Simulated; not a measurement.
# In2S2, a composed functional: a self-consistent calculation at fixed positions

Program: an electronic-structure code (development build), plane waves with its own PAW datasets. The cell is a known structure type with other elements put in, at an estimated volume. It was generated, and needn't be a real material.

## Input

Lengths are in Å, energies in eV and positions fractional. Keys for the starting density, mixing and convergence are left out.

```yaml
crystal:
  lattice:
    - [3.93054, 0.0, 0.0]
    - [-1.96527, 3.40395, 0.0]
    - [0.0, 0.0, 6.333587]
  atoms:
    - { symbol: In, position: [0.33333, 0.66667, 0.0] }
    - { symbol: In, position: [0.66666, 0.33333, 0.5] }
    - { symbol: S, position: [0.33333, 0.66667, 0.385] }
    - { symbol: S, position: [0.66666, 0.33333, 0.885] }
kpoints:
  mp_grid: { grid: [3, 3, 2], shift: [0, 0, 0] }
magnetization:
  spin_polarized: false
scf:
  occupations: { method: cold, width: 0.2095 }
hamiltonian:
  pseudopotentials: { kind: paw }
  xc:
    exchange: hjs_pbesol
    correlation: pbesol
    exx: { coeff: 0.19, omega: 0.275 }
basis:
  ecutwfc: 420
```

## Result

The hybrid ran on the mesh above. Its free energy and density were then corrected to a 5×5×3 mesh, by adding the change that a PBEsol run showed between the two meshes.

- Free energy: -12863.7052 eV per cell, -3215.9263 eV per atom (its zero depends on the PAW datasets)
- Valence electrons: 38
- k-points at the start of the run: 6
- Spin: not polarised

Electrons near each atom are the smooth valence density's integral over a sphere (radii in Å: In 1.40, S 1.32). The spheres may overlap, only waves up to 11 Å⁻¹ are summed, and the values aren't ionic charges.

| Atom | Electrons |
|---|---|
| In 1 | 11.79 |
| In 2 | 11.79 |
| S 3 | 5.60 |
| S 4 | 5.60 |

Long-wave Fourier components of the smooth valence density, as the integral over the cell of the density times exp(-iG·r), in electrons:

| h k l | d, Å | Re | Im |
|---|---|---|---|
| 1 0 0 | 3.404 | -11.5 | 0.00 |
| 1 -1 0 | 3.404 | -11.5 | 0.00 |
| 0 1 0 | 3.404 | -11.5 | 0.00 |
| 0 0 2 | 3.167 | 16.5 | 5.78 |
| 0 1 1 | 2.998 | 2.98 | 9.65 |
| 0 1 -1 | 2.998 | -2.98 | 9.65 |
| 1 0 1 | 2.998 | -2.98 | -9.65 |
| 1 0 -1 | 2.998 | 2.98 | -9.65 |
| 1 -1 1 | 2.998 | 2.98 | 9.65 |
| 1 -1 -1 | 2.998 | -2.98 | 9.65 |
| 1 0 2 | 2.319 | -6.01 | -1.43 |
| 1 0 -2 | 2.319 | -6.01 | 1.43 |
| 1 -1 2 | 2.319 | -6.01 | -1.43 |
| 1 -1 -2 | 2.319 | -6.01 | 1.43 |

This state isn't known to be the ground state.
